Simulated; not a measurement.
# Zr2N2Cl2, PBE: a self-consistent calculation at fixed positions

Program: an electronic-structure code (development build), plane waves with its own PAW datasets. The cell is a known structure type with other elements put in, then strained and with its atoms displaced. It was generated, and needn't be a real material.

## Input

Lengths are in Å, energies in eV and positions fractional. Keys for the starting density, mixing and convergence are left out.

```yaml
crystal:
  lattice:
    - [3.902476, -0.01718, 0.030169]
    - [-0.014947, 3.444518, 0.026689]
    - [0.063775, 0.064849, 8.665727]
  atoms:
    - { symbol: Zr, position: [0.993048, 0.532077, 0.110434] }
    - { symbol: Zr, position: [0.503652, 0.980288, 0.901065] }
    - { symbol: "N", position: [0.018116, 0.988109, 0.971703] }
    - { symbol: "N", position: [0.489879, 0.498068, 0.020723] }
    - { symbol: Cl, position: [0.020563, 0.01466, 0.348443] }
    - { symbol: Cl, position: [0.506502, 0.530942, 0.648789] }
kpoints:
  mp_grid: { grid: [5, 5, 2], shift: [0.0, 0.5, 0.5] }
magnetization:
  spin_polarized: false
scf:
  occupations: { method: fermi_dirac }
  lower_state_search: "off"
hamiltonian:
  pseudopotentials: { kind: paw }
  xc: pbe
basis:
  ecutwfc: 420
```

## Result

- Free energy: -11304.2841 eV per cell, -1884.0473 eV per atom (its zero depends on the PAW datasets)
- Energy extrapolated to zero smearing: -11304.2841 eV per cell
- Valence electrons: 48
- k-points at the start of the run: 25
- Spin: not polarised

Electrons near each atom are the smooth valence density's integral over a sphere (radii in Å: Zr 1.40, N 1.02, Cl 1.28). The spheres may overlap, only waves up to 11 Å⁻¹ are summed, and the values aren't ionic charges.

| Atom | Electrons |
|---|---|
| Zr 1 | 10.49 |
| Zr 2 | 10.72 |
| N 3 | 5.21 |
| N 4 | 5.23 |
| Cl 5 | 6.20 |
| Cl 6 | 6.18 |

Long-wave Fourier components of the smooth valence density, as the integral over the cell of the density times exp(-iG·r), in electrons:

| h k l | d, Å | Re | Im |
|---|---|---|---|
| 0 0 1 | 8.664 | 18.9 | -0.40 |
| 0 0 2 | 4.332 | 9.27 | -0.01 |
| 1 0 0 | 3.902 | -0.07 | -0.66 |
| 1 0 1 | 3.578 | -0.74 | -14.5 |
| 1 0 -1 | 3.538 | 0.18 | 14.1 |
| 0 1 0 | 3.444 | 0.14 | 2.89 |
| 0 1 1 | 3.217 | -0.28 | 4.08 |
| 0 1 -1 | 3.184 | 0.95 | -0.81 |
| 1 0 2 | 2.921 | -0.32 | -3.04 |
| 0 0 3 | 2.888 | 8.34 | 1.09 |
| 1 0 -2 | 2.878 | -1.75 | 2.31 |
| 0 1 2 | 2.716 | 1.64 | 18.1 |
| 0 1 -2 | 2.676 | -0.60 | -16.6 |
| 1 -1 0 | 2.594 | 1.96 | -0.58 |

This state isn't known to be the ground state.
